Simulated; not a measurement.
# Ba5Cd2Sb4O2, a composed functional: a self-consistent calculation at fixed positions

Program: an electronic-structure code (development build), plane waves with its own PAW datasets. The cell is a known structure type with other elements put in, at an estimated volume, with no exact symmetry. It was generated, and needn't be a real material.

## Input

Lengths are in Å, energies in eV and positions fractional. Keys for the starting density, mixing and convergence are left out.

```yaml
crystal:
  lattice:
    - [0.05493082, 4.70503155, 0.01837071]
    - [8.38521751, -2.25639111, 0.04079347]
    - [-0.36148969, 2.31505873, -8.79232727]
  atoms:
    - { symbol: Ba, position: [0.045543, 0.343708, 0.295019] }
    - { symbol: Ba, position: [0.950432, 0.655808, 0.7144] }
    - { symbol: Ba, position: [0.292982, 0.95292, 0.354031] }
    - { symbol: Ba, position: [0.711774, 0.04446, 0.652338] }
    - { symbol: Ba, position: [0.998456, 0.002732, 0.009233] }
    - { symbol: Cd, position: [0.259266, 0.396738, 0.874287] }
    - { symbol: Cd, position: [0.718969, 0.591182, 0.121] }
    - { symbol: Sb, position: [0.375774, 0.723442, 0.987552] }
    - { symbol: Sb, position: [0.642357, 0.277708, 0.013082] }
    - { symbol: Sb, position: [0.417349, 0.358526, 0.572807] }
    - { symbol: Sb, position: [0.588214, 0.633081, 0.440015] }
    - { symbol: O, position: [0.123145, 0.946603, 0.687383] }
    - { symbol: O, position: [0.882675, 0.052388, 0.296874] }
kpoints:
  mp_grid: { grid: [4, 2, 2], shift: [0.5, 0.0, 0.0] }
magnetization:
  spin_polarized: false
scf:
  occupations: { method: cold, width: 0.0849 }
  lower_state_search: "off"
hamiltonian:
  pseudopotentials: { kind: paw }
  xc: { exchange: { slater: 0.71, rpbe: 0.29 }, correlation: lda }
basis:
  ecutwfc: 420
```

## Result

- Free energy: -72330.6578 eV per cell, -5563.8968 eV per atom (its zero depends on the PAW datasets)
- Energy extrapolated to zero smearing: -72330.6578 eV per cell
- Valence electrons: 162
- k-points at the start of the run: 8
- Spin: not polarised

Electrons near each atom are the smooth valence density's integral over a sphere (radii in Å: Ba 1.40, Cd 1.40, Sb 1.40, O 0.95). The spheres may overlap, only waves up to 11 Å⁻¹ are summed, and the values aren't ionic charges.

| Atom | Electrons |
|---|---|
| Ba 1 | 7.47 |
| Ba 2 | 7.48 |
| Ba 3 | 7.43 |
| Ba 4 | 7.45 |
| Ba 5 | 7.48 |
| Cd 6 | 18.89 |
| Cd 7 | 18.88 |
| Sb 8 | 13.32 |
| Sb 9 | 13.33 |
| Sb 10 | 13.35 |
| Sb 11 | 13.32 |
| O 12 | 5.62 |
| O 13 | 5.63 |

Long-wave Fourier components of the smooth valence density, as its integral over the cell times exp(-iG·r), in electrons:

| h k l | d, Å | Re | Im |
|---|---|---|---|
| 0 0 1 | 8.799 | 19.5 | 1.02 |
| 0 1 0 | 8.401 | -27.2 | -1.61 |
| 0 1 -1 | 6.234 | -20.8 | 0.08 |
| 0 1 1 | 5.930 | -4.15 | -1.21 |
| 1 0 0 | 4.434 | -17.4 | 1.05 |
| 0 0 2 | 4.399 | 22.7 | -2.11 |
| 1 0 1 | 4.389 | 25.1 | 1.37 |
| 1 -1 1 | 4.369 | -13.4 | 2.24 |
| 1 -1 0 | 4.356 | 30.8 | 0.61 |
| 0 2 0 | 4.200 | 5.13 | 0.78 |
| 0 1 -2 | 3.980 | -19.8 | 1.69 |
| 0 2 -1 | 3.866 | 9.75 | 2.28 |
| 0 1 2 | 3.820 | -8.26 | 0.78 |
| 0 2 1 | 3.719 | -32.1 | -2.21 |

This state isn't known to be the ground state.
